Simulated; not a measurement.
# MnO6NiSr2, PBE: a self-consistent calculation at fixed positions

Program: an electronic-structure code (development build), plane waves with its own PAW datasets. The cell is a known structure type with other elements put in, then strained and with its atoms displaced. It was generated, and needn't be a real material.

## Input

Lengths are in Å, energies in eV and positions fractional. Keys for the starting density, mixing and convergence are left out.

```yaml
crystal:
  lattice:
    - [0.069178, 3.863259, 3.891116]
    - [4.02717, -0.021437, 3.98173]
    - [3.967845, 3.894549, 0.037889]
  atoms:
    - { symbol: Mn, position: [0.990427, 0.999366, 0.998072] }
    - { symbol: O, position: [0.754079, 0.2452, 0.253346] }
    - { symbol: O, position: [0.244056, 0.751234, 0.255562] }
    - { symbol: O, position: [0.250123, 0.752832, 0.765768] }
    - { symbol: O, position: [0.743508, 0.250546, 0.755994] }
    - { symbol: O, position: [0.254005, 0.252185, 0.743339] }
    - { symbol: O, position: [0.754333, 0.752981, 0.241003] }
    - { symbol: Ni, position: [0.49859, 0.487139, 0.503234] }
    - { symbol: Sr, position: [0.264139, 0.234977, 0.24991] }
    - { symbol: Sr, position: [0.745149, 0.750181, 0.749829] }
kpoints:
  mp_grid: { grid: [4, 4, 4], shift: [0.0, 0.0, 0.0] }
magnetization:
  spin_polarized: false
scf:
  occupations: { method: fermi_dirac }
  lower_state_search: "off"
hamiltonian:
  pseudopotentials: { kind: paw }
  xc: pbe
basis:
  ecutwfc: 420
```

## Result

- Free energy: -20234.4022 eV per cell, -2023.4402 eV per atom (its zero depends on the PAW datasets)
- Energy extrapolated to zero smearing: -20234.2066 eV per cell
- Valence electrons: 89
- k-points at the start of the run: 36
- Spin: not polarised

Electrons near each atom are the smooth valence density's integral over a sphere (radii in Å: Mn 1.40, O 0.95, Ni 1.38, Sr 1.40). The spheres may overlap, only waves up to 11 Å⁻¹ are summed, and the values aren't ionic charges.

| Atom | Electrons |
|---|---|
| Mn 1 | 15.42 |
| O 2 | 5.61 |
| O 3 | 5.60 |
| O 4 | 5.60 |
| O 5 | 5.63 |
| O 6 | 5.61 |
| O 7 | 5.61 |
| Ni 8 | 18.21 |
| Sr 9 | 8.02 |
| Sr 10 | 8.02 |

Long-wave Fourier components of the smooth valence density, as its integral over the cell times exp(-iG·r), in electrons:

| h k l | d, Å | Re | Im |
|---|---|---|---|
| 0 1 0 | 4.595 | -2.17 | -1.17 |
| 1 1 1 | 4.561 | -2.55 | -0.21 |
| 0 0 1 | 4.505 | -2.68 | 0.42 |
| 1 0 0 | 4.456 | -3.89 | 0.59 |
| 0 1 1 | 3.961 | 24.6 | 0.96 |
| 1 1 0 | 3.916 | 24.5 | 2.57 |
| 1 0 1 | 3.889 | 24.5 | 0.47 |
| 1 2 1 | 2.831 | 22.7 | 3.86 |
| 1 1 2 | 2.779 | 22.5 | 3.57 |
| 0 1 -1 | 2.778 | 22.4 | 2.48 |
| 1 -1 0 | 2.771 | 22.3 | -1.32 |
| 2 1 1 | 2.741 | 22.1 | 1.42 |
| 1 0 -1 | 2.740 | 22.2 | 1.47 |
| 0 2 1 | 2.405 | -4.33 | -1.52 |

This state isn't known to be the ground state.
